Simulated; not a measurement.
# KClO3, a composed functional: a self-consistent calculation at fixed positions

Program: an electronic-structure code (development build), plane waves with its own PAW datasets. The cell is a known structure type with other elements put in, at an estimated volume. It was generated, and needn't be a real material.

## Input

Lengths are in Å, energies in eV and positions fractional. Keys for the starting density, mixing and convergence are left out.

```yaml
crystal:
  lattice:
    - [2.914348, 1.682605, 3.193997]
    - [-2.914348, 1.682605, 3.193997]
    - [0.0, -3.365198, 3.193997]
  atoms:
    - { symbol: K, position: [0.5, 0.5, 0.5] }
    - { symbol: Cl, position: [0.0617, 0.0616, 0.0617] }
    - { symbol: O, position: [0.9313, 0.9314, 0.3256] }
    - { symbol: O, position: [0.3256, 0.9313, 0.9314] }
    - { symbol: O, position: [0.9314, 0.3256, 0.9313] }
kpoints:
  mp_grid: { grid: [4, 4, 4], shift: [0.5, 0.5, 0.5] }
magnetization:
  spin_polarized: false
scf:
  occupations: { method: fermi_dirac, width: 0.0224 }
  lower_state_search: "off"
hamiltonian:
  pseudopotentials: { kind: paw }
  xc: { exchange: r2scan, correlation: pbesol }
basis:
  ecutwfc: 500
```

## Result

- Free energy: -4330.2292 eV per cell, -866.0458 eV per atom (its zero depends on the PAW datasets)
- Energy extrapolated to zero smearing: -4330.2211 eV per cell
- Valence electrons: 34
- k-points at the start of the run: 32
- Spin: not polarised

Electrons near each atom are the smooth valence density's integral over a sphere (radii in Å: K 1.40, Cl 1.28, O 0.95). The spheres may overlap, only waves up to 11 Å⁻¹ are summed, and the values aren't ionic charges.

| Atom | Electrons |
|---|---|
| K 1 | 7.80 |
| Cl 2 | 11.66 |
| O 3 | 6.22 |
| O 4 | 6.22 |
| O 5 | 6.21 |

Long-wave Fourier components of the smooth valence density, as the integral over the cell of the density times exp(-iG·r), in electrons:

| h k l | d, Å | Re | Im |
|---|---|---|---|
| 0 1 0 | 4.466 | 5.06 | -2.03 |
| 1 0 0 | 4.466 | 5.06 | -2.03 |
| 0 0 1 | 4.466 | 5.06 | -2.03 |
| 1 1 0 | 3.475 | 11.0 | -8.59 |
| 0 1 1 | 3.475 | 11.0 | -8.59 |
| 1 0 1 | 3.475 | 11.0 | -8.60 |
| 1 1 1 | 3.194 | 1.18 | -15.9 |
| 0 1 -1 | 2.914 | 5.49 | 0.01 |
| 1 0 -1 | 2.914 | 5.49 | -0.01 |
| 1 -1 0 | 2.914 | 5.49 | 0.00 |
| 1 1 -1 | 2.441 | -9.14 | -6.84 |
| 1 -1 1 | 2.441 | -9.14 | -6.85 |
| 1 -1 -1 | 2.441 | -9.14 | 6.84 |
| 0 2 0 | 2.233 | 7.42 | 6.85 |

This state isn't known to be the ground state.
